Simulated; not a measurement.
# MoGe2, r2SCAN0: a self-consistent calculation at fixed positions

Program: an electronic-structure code (development build), plane waves with its own PAW datasets. The cell is a known structure type with other elements put in, at an estimated volume. It was generated, and needn't be a real material.

## Input

Lengths are in Å, energies in eV and positions fractional. Keys for the starting density, mixing and convergence are left out.

```yaml
crystal:
  lattice:
    - [0.0, 3.300446, 0.0]
    - [3.300446, 0.0, 0.0]
    - [1.650223, 1.650223, -4.433732]
  atoms:
    - { symbol: Mo, position: [0.0, 0.0, 0.0] }
    - { symbol: Ge, position: [0.333, 0.333, 0.334] }
    - { symbol: Ge, position: [0.667, 0.667, 0.666] }
kpoints:
  mp_grid: { grid: [4, 4, 3], shift: [0, 0, 0] }
magnetization:
  spin_polarized: false
scf:
  occupations: { method: fermi_dirac }
hamiltonian:
  pseudopotentials: { kind: paw }
  xc: r2scan0
basis:
  ecutwfc: 500
```

## Result

The hybrid ran on the mesh above. Its free energy and density were then corrected to a 6×6×4 mesh, by adding the change that an r2SCAN run showed between the two meshes.

- Free energy: -13570.2204 eV per cell, -4523.4068 eV per atom (its zero depends on the PAW datasets)
- Valence electrons: 42
- k-points at the start of the run: 17
- Spin: not polarised

Electrons near each atom are the smooth valence density's integral over a sphere (radii in Å: Mo 1.40, Ge 1.40). The spheres may overlap, only waves up to 11 Å⁻¹ are summed, and the values aren't ionic charges.

| Atom | Electrons |
|---|---|
| Mo 1 | 12.58 |
| Ge 2 | 13.03 |
| Ge 3 | 13.03 |

Long-wave Fourier components of the smooth valence density, as its integral over the cell times exp(-iG·r), in electrons:

| h k l | d, Å | Re | Im |
|---|---|---|---|
| 0 0 1 | 4.434 | -1.12 | 0.00 |
| 0 1 0 | 3.093 | -1.85 | 0.00 |
| 0 1 1 | 3.093 | -1.85 | 0.00 |
| 1 0 0 | 3.093 | -1.85 | 0.00 |
| 1 0 1 | 3.093 | -1.85 | 0.00 |
| 1 1 1 | 2.334 | 21.9 | 0.00 |
| 1 -1 0 | 2.334 | 21.9 | 0.00 |
| 0 0 2 | 2.217 | -2.78 | 0.00 |
| 0 1 2 | 2.202 | 20.7 | 0.00 |
| 0 1 -1 | 2.202 | 20.7 | 0.00 |
| 1 0 2 | 2.202 | 20.7 | 0.00 |
| 1 0 -1 | 2.202 | 20.7 | 0.00 |
| 1 1 0 | 2.065 | -3.01 | 0.00 |
| 1 1 2 | 2.065 | -3.01 | 0.00 |

This state isn't known to be the ground state.
